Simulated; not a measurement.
# F8Li2Au2Ru4Se8, a composed functional: a self-consistent calculation at fixed positions

Program: an electronic-structure code (development build), plane waves with its own PAW datasets. The cell is a stack of two films. It was generated, and needn't be a real material.

## Input

Lengths are in Å, energies in eV and positions fractional. Keys for the starting density, mixing and convergence are left out.

```yaml
crystal:
  lattice:
    - [5.556653, -0.011097, 0.01979]
    - [-0.011078, 5.523805, 0.017793]
    - [0.040873, 0.036812, 11.450308]
  atoms:
    - { symbol: F, position: [0.46386, 0.917696, 0.1296] }
    - { symbol: F, position: [0.596623, 0.436461, 0.349089] }
    - { symbol: F, position: [0.069868, 0.26293, 0.358502] }
    - { symbol: F, position: [0.942316, 0.727784, 0.123623] }
    - { symbol: Li, position: [0.292774, 0.81302, 0.051407] }
    - { symbol: Li, position: [0.786822, 0.841507, 0.041712] }
    - { symbol: F, position: [0.441844, 0.852167, 0.349061] }
    - { symbol: F, position: [0.625135, 0.388432, 0.123657] }
    - { symbol: F, position: [0.069703, 0.25312, 0.117545] }
    - { symbol: F, position: [0.951787, 0.804264, 0.348388] }
    - { symbol: Au, position: [0.257121, 0.091717, 0.235931] }
    - { symbol: Au, position: [0.754913, 0.575935, 0.237352] }
    - { symbol: Ru, position: [0.990906, 0.021592, 0.823338] }
    - { symbol: Ru, position: [0.012177, 0.537278, 0.554542] }
    - { symbol: Ru, position: [0.498792, 0.029366, 0.54835] }
    - { symbol: Ru, position: [0.507432, 0.526612, 0.838822] }
    - { symbol: Se, position: [0.374759, 0.401009, 0.501397] }
    - { symbol: Se, position: [0.604898, 0.875776, 0.891666] }
    - { symbol: Se, position: [0.079016, 0.644418, 0.765123] }
    - { symbol: Se, position: [0.879167, 0.14862, 0.612538] }
    - { symbol: Se, position: [0.621637, 0.661955, 0.617406] }
    - { symbol: Se, position: [0.368114, 0.118533, 0.747319] }
    - { symbol: Se, position: [0.873637, 0.413014, 0.891437] }
    - { symbol: Se, position: [0.118713, 0.935706, 0.513016] }
kpoints:
  mp_grid: { grid: [3, 3, 2], shift: [0.0, 0.5, 0.0] }
magnetization:
  spin_polarized: false
scf:
  occupations: { method: fermi_dirac }
  lower_state_search: "off"
hamiltonian:
  pseudopotentials: { kind: paw }
  xc: { exchange: { rpw86: 0.54, slater: 0.46 }, correlation: pbesol }
basis:
  ecutwfc: 420
```

## Result

- Free energy: -99702.4655 eV per cell, -4154.2694 eV per atom (its zero depends on the PAW datasets)
- Energy extrapolated to zero smearing: -99702.2994 eV per cell
- Valence electrons: 292
- k-points at the start of the run: 10
- Spin: not polarised

Electrons near each atom are the smooth valence density's integral over a sphere (radii in Å: F 0.96, Li 1.40, Au 1.40, Ru 1.40, Se 1.40). The spheres may overlap, only waves up to 11 Å⁻¹ are summed, and the values aren't ionic charges.

| Atom | Electrons |
|---|---|
| F 1 | 6.83 |
| F 2 | 6.89 |
| F 3 | 6.67 |
| F 4 | 6.88 |
| Li 5 | 5.26 |
| Li 6 | 5.95 |
| F 7 | 6.63 |
| F 8 | 6.74 |
| F 9 | 6.67 |
| F 10 | 6.64 |
| Au 11 | 18.13 |
| Au 12 | 18.98 |
| Ru 13 | 15.63 |
| Ru 14 | 15.65 |
| Ru 15 | 15.87 |
| Ru 16 | 15.68 |
| Se 17 | 15.58 |
| Se 18 | 15.77 |
| Se 19 | 15.55 |
| Se 20 | 15.70 |
| Se 21 | 15.44 |
| Se 22 | 15.36 |
| Se 23 | 15.55 |
| Se 24 | 15.79 |

Long-wave Fourier components of the smooth valence density, as its integral over the cell times exp(-iG·r), in electrons:

| h k l | d, Å | Re | Im |
|---|---|---|---|
| 0 0 1 | 11.450 | -31.2 | 29.3 |
| 0 0 2 | 5.725 | -18.4 | -3.28 |
| 1 0 0 | 5.556 | 3.47 | 5.07 |
| 0 1 0 | 5.524 | 3.04 | 7.36 |
| 1 0 1 | 5.013 | -5.88 | 24.8 |
| 0 1 1 | 4.988 | -7.25 | 9.47 |
| 1 0 -1 | 4.985 | 4.10 | 18.6 |
| 0 1 -1 | 4.963 | -0.91 | 4.39 |
| 1 0 2 | 4.002 | -2.95 | -0.36 |
| 0 1 2 | 3.988 | -3.92 | -8.86 |
| 1 0 -2 | 3.973 | -2.98 | 3.66 |
| 0 1 -2 | 3.962 | 4.70 | 6.56 |
| 1 -1 0 | 3.925 | 18.2 | -32.0 |
| 1 1 0 | 3.909 | -23.1 | -40.6 |

This state isn't known to be the ground state.
